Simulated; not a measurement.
# Ta, PBE: a self-consistent calculation at fixed positions

Program: an electronic-structure code (development build), plane waves with its own PAW datasets. The cell is a known structure type with other elements put in, at an estimated volume. It was generated, and needn't be a real material.

## Input

Lengths are in Å, energies in eV and positions fractional. Keys for the starting density, mixing and convergence are left out.

```yaml
crystal:
  lattice:
    - [-1.667574, 1.667574, 1.667574]
    - [1.667574, -1.667574, 1.667574]
    - [1.667574, 1.667574, -1.667574]
  atoms:
    - { symbol: Ta, position: [0.0, 0.0, 0.0] }
kpoints:
  mp_grid: { grid: [7, 7, 7], shift: [0.0, 0.0, 0.0] }
magnetization:
  spin_polarized: false
scf:
  occupations: { method: fermi_dirac }
  lower_state_search: "off"
hamiltonian:
  pseudopotentials: { kind: paw }
  xc: pbe
basis:
  ecutwfc: 420
```

## Result

- Free energy: -9932.2920 eV per cell, -9932.2920 eV per atom (its zero depends on the PAW datasets)
- Energy extrapolated to zero smearing: -9932.2739 eV per cell
- Valence electrons: 13
- k-points at the start of the run: 20
- Spin: not polarised

Electrons near each atom are the smooth valence density's integral over a sphere (radii in Å: Ta 1.40). The spheres may overlap, only waves up to 11 Å⁻¹ are summed, and the values aren't ionic charges.

| Atom | Electrons |
|---|---|
| Ta 1 | 11.29 |

Long-wave Fourier components of the smooth valence density, as its integral over the cell times exp(-iG·r), in electrons:

| h k l | d, Å | Re | Im |
|---|---|---|---|
| 1 0 -1 | 2.358 | 4.63 | 0.00 |
| 1 -1 0 | 2.358 | 4.63 | 0.00 |
| 0 0 1 | 2.358 | 4.63 | 0.00 |
| 0 1 0 | 2.358 | 4.63 | 0.00 |
| 0 1 -1 | 2.358 | 4.63 | 0.00 |
| 1 0 0 | 2.358 | 4.63 | 0.00 |
| 1 -1 -1 | 1.668 | 2.23 | 0.00 |
| 1 1 -1 | 1.668 | 2.23 | 0.00 |
| 1 -1 1 | 1.668 | 2.23 | 0.00 |
| 0 2 -1 | 1.362 | 1.05 | 0.00 |
| 1 0 -2 | 1.362 | 1.05 | 0.00 |
| 1 1 -2 | 1.362 | 1.05 | 0.00 |
| 1 -2 0 | 1.362 | 1.05 | 0.00 |
| 1 -2 1 | 1.362 | 1.05 | 0.00 |

This state isn't known to be the ground state.
